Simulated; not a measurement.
# TmS2Rb, PBE: a self-consistent calculation at fixed positions

Program: an electronic-structure code (development build), plane waves with its own PAW datasets. The cell is strained, with displaced atoms. It was generated, and needn't be a real material.

## Input

Lengths are in Å, energies in eV and positions fractional. Keys for the starting density, mixing and convergence are left out.

```yaml
crystal:
  lattice:
    - [1.989948, 3.513659, 0.071484]
    - [-2.048295, 3.547345, 0.1312]
    - [-2.14193, 1.415274, 7.849254]
  atoms:
    - { symbol: Tm, position: [0.528659, 0.930593, 0.502901] }
    - { symbol: S, position: [0.241798, 0.600904, 0.679306] }
    - { symbol: S, position: [0.813712, 0.461003, 0.338425] }
    - { symbol: Rb, position: [0.991726, 0.992807, 0.034764] }
kpoints:
  mp_grid: { grid: [5, 5, 3], shift: [0.0, 0.5, 0.5] }
magnetization:
  spin_polarized: true
scf:
  occupations: { method: fermi_dirac }
hamiltonian:
  pseudopotentials: { kind: paw }
  xc: pbe
basis:
  ecutwfc: 420
```

## Result

- Free energy: -17988.8865 eV per cell, -4497.2216 eV per atom (its zero depends on the PAW datasets)
- Energy extrapolated to zero smearing: -17988.7973 eV per cell
- Valence electrons: 44
- k-points at the start of the run: 38
- Spin: collinear
- Total spin moment of the cell: about 2.0 μB

Electrons near each atom are the smooth valence density's integral over a sphere (radii in Å: Tm 1.40, S 1.32, Rb 1.40). The spheres may overlap, only waves up to 11 Å⁻¹ are summed, and the values aren't ionic charges. The spin moments are the program's own, from other spheres that don't overlap.

| Atom | Electrons | Spin moment, μB |
|---|---|---|
| Tm 1 | 20.97 | 1.71 |
| S 2 | 5.43 | 0.09 |
| S 3 | 5.46 | 0.07 |
| Rb 4 | 7.47 | 0.00 |

Long-wave Fourier components of the smooth valence density, as its integral over the cell times exp(-iG·r), in electrons:

| h k l | d, Å | Re | Im |
|---|---|---|---|
| 0 0 1 | 7.774 | -19.0 | -0.97 |
| 0 0 2 | 3.887 | 18.5 | -2.47 |
| 0 1 1 | 3.515 | -10.2 | -7.87 |
| 1 1 0 | 3.457 | -10.1 | -4.36 |
| 1 0 0 | 3.444 | -10.2 | 3.02 |
| 1 1 1 | 3.429 | 15.4 | 6.04 |
| 1 0 -1 | 3.332 | 14.8 | -0.66 |
| 0 1 0 | 3.327 | 14.1 | 8.37 |
| 0 1 2 | 3.091 | 23.3 | 3.09 |
| 1 0 1 | 2.993 | 23.4 | -4.69 |
| 1 1 -1 | 2.944 | 22.5 | 4.20 |
| 1 1 2 | 2.893 | -8.11 | -6.35 |
| 1 0 -2 | 2.785 | -8.25 | 3.68 |
| 0 1 -1 | 2.744 | -6.20 | -6.15 |

This state isn't known to be the ground state. An open f shell has many self-consistent states, and a run often ends in a higher one.
